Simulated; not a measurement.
# Yb4In2Ge4, PBE: a self-consistent calculation at fixed positions

Program: an electronic-structure code (development build), plane waves with its own PAW datasets. The cell is strained, with displaced atoms. It was generated, and needn't be a real material.

## Input

Lengths are in Å, energies in eV and positions fractional. Keys for the starting density, mixing and convergence are left out.

```yaml
crystal:
  lattice:
    - [7.088183, -0.006718, 0.000152]
    - [-0.006718, 7.098878, -0.005408]
    - [9.1e-05, -0.003233, 4.254426]
  atoms:
    - { symbol: Yb, position: [0.127395, 0.587878, 0.517951] }
    - { symbol: Yb, position: [0.325784, 0.181619, 0.496215] }
    - { symbol: Yb, position: [0.829931, 0.319297, 0.513697] }
    - { symbol: Yb, position: [0.696295, 0.848595, 0.522938] }
    - { symbol: In, position: [0.010726, 0.002935, 0.05386] }
    - { symbol: In, position: [0.475127, 0.543013, 0.036737] }
    - { symbol: Ge, position: [0.377534, 0.904114, 0.059338] }
    - { symbol: Ge, position: [0.149218, 0.431831, 0.000371] }
    - { symbol: Ge, position: [0.616827, 0.149309, 0.006126] }
    - { symbol: Ge, position: [0.905672, 0.659594, 0.971054] }
kpoints:
  mp_grid: { grid: [3, 3, 4], shift: [0.5, 0.0, 0.5] }
magnetization:
  spin_polarized: false
scf:
  occupations: { method: fermi_dirac }
  lower_state_search: "off"
hamiltonian:
  pseudopotentials: { kind: paw }
  xc: pbe
basis:
  ecutwfc: 420
```

## Result

- Free energy: -83557.1205 eV per cell, -8355.7121 eV per atom (its zero depends on the PAW datasets)
- Energy extrapolated to zero smearing: -83556.9361 eV per cell
- Valence electrons: 178
- k-points at the start of the run: 18
- Spin: not polarised

Electrons near each atom are the smooth valence density's integral over a sphere (radii in Å: Yb 1.40, In 1.40, Ge 1.40). The spheres may overlap, only waves up to 11 Å⁻¹ are summed, and the values aren't ionic charges.

| Atom | Electrons |
|---|---|
| Yb 1 | 22.59 |
| Yb 2 | 22.15 |
| Yb 3 | 22.13 |
| Yb 4 | 22.12 |
| In 5 | 11.59 |
| In 6 | 11.60 |
| Ge 7 | 13.13 |
| Ge 8 | 13.65 |
| Ge 9 | 13.15 |
| Ge 10 | 13.34 |

Long-wave Fourier components of the smooth valence density, as its integral over the cell times exp(-iG·r), in electrons:

| h k l | d, Å | Re | Im |
|---|---|---|---|
| 0 1 0 | 7.099 | -6.13 | -5.22 |
| 1 0 0 | 7.088 | 8.22 | -1.44 |
| 1 -1 0 | 5.021 | -21.8 | 6.17 |
| 1 1 0 | 5.011 | -34.5 | 19.0 |
| 0 0 1 | 4.254 | -14.2 | -1.78 |
| 0 1 -1 | 3.652 | 5.70 | 19.0 |
| 1 0 1 | 3.648 | -14.1 | -2.81 |
| 1 0 -1 | 3.648 | -0.45 | -13.5 |
| 0 1 1 | 3.647 | 2.69 | 5.85 |
| 0 2 0 | 3.549 | -1.82 | -5.61 |
| 2 0 0 | 3.544 | -15.5 | 1.77 |
| 1 -1 1 | 3.248 | 5.85 | -9.02 |
| 1 1 -1 | 3.245 | 29.5 | 6.81 |
| 1 -1 -1 | 3.244 | 8.07 | -4.00 |

This state isn't known to be the ground state.
